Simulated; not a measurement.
# HfIrAl4In2, a composed functional: a self-consistent calculation at fixed positions

Program: an electronic-structure code (development build), plane waves with its own PAW datasets. The cell is a known structure type with other elements put in, then strained and with its atoms displaced. It was generated, and needn't be a real material.

## Input

Lengths are in Å, energies in eV and positions fractional. Keys for the starting density, mixing and convergence are left out.

```yaml
crystal:
  lattice:
    - [4.244532, -0.031409, -0.042598]
    - [-0.031409, 4.184057, 0.024693]
    - [-0.083987, 0.048685, 8.380082]
  atoms:
    - { symbol: Hf, position: [0.025971, 0.992371, 0.497137] }
    - { symbol: Ir, position: [0.003374, 0.983587, 0.99955] }
    - { symbol: Al, position: [0.984698, 0.487534, 0.168128] }
    - { symbol: Al, position: [0.515045, 0.992373, 0.160875] }
    - { symbol: Al, position: [0.986434, 0.496427, 0.83189] }
    - { symbol: Al, position: [0.489978, 0.982882, 0.832641] }
    - { symbol: In, position: [0.495273, 0.489015, 0.36286] }
    - { symbol: In, position: [0.507997, 0.4985, 0.638471] }
kpoints:
  mp_grid: { grid: [4, 4, 2], shift: [0.0, 0.0, 0.0] }
magnetization:
  spin_polarized: false
scf:
  occupations: { method: gaussian, width: 0.0111 }
  lower_state_search: "off"
hamiltonian:
  pseudopotentials: { kind: paw }
  xc: { exchange: r2scan, correlation: pbe }
basis:
  ecutwfc: 500
```

## Result

- Free energy: -41062.1924 eV per cell, -5132.7741 eV per atom (its zero depends on the PAW datasets)
- Energy extrapolated to zero smearing: -41062.1923 eV per cell
- Valence electrons: 81
- k-points at the start of the run: 20
- Spin: not polarised

Electrons near each atom are the smooth valence density's integral over a sphere (radii in Å: Hf 1.40, Ir 1.40, Al 1.40, In 1.40). The spheres may overlap, only waves up to 11 Å⁻¹ are summed, and the values aren't ionic charges.

| Atom | Electrons |
|---|---|
| Hf 1 | 23.67 |
| Ir 2 | 16.39 |
| Al 3 | 2.28 |
| Al 4 | 2.28 |
| Al 5 | 2.29 |
| Al 6 | 2.28 |
| In 7 | 12.01 |
| In 8 | 12.03 |

Long-wave Fourier components of the smooth valence density, as its integral over the cell times exp(-iG·r), in electrons:

| h k l | d, Å | Re | Im |
|---|---|---|---|
| 0 0 1 | 8.378 | -19.1 | -0.28 |
| 1 0 0 | 4.244 | 14.1 | -3.18 |
| 0 0 2 | 4.189 | 28.0 | 0.80 |
| 0 1 0 | 4.184 | 14.2 | 1.65 |
| 1 0 -1 | 3.816 | 4.94 | 3.37 |
| 0 1 1 | 3.760 | 3.68 | 0.44 |
| 1 0 1 | 3.756 | 3.94 | 2.57 |
| 0 1 -1 | 3.726 | 4.65 | 1.17 |
| 1 0 -2 | 3.011 | 28.8 | -3.81 |
| 1 -1 0 | 3.001 | 40.0 | -5.61 |
| 0 1 2 | 2.977 | 29.9 | 2.58 |
| 1 1 0 | 2.958 | 39.8 | -0.95 |
| 1 0 2 | 2.952 | 29.8 | -2.45 |
| 0 1 -2 | 2.943 | 28.8 | 1.26 |

This state isn't known to be the ground state.
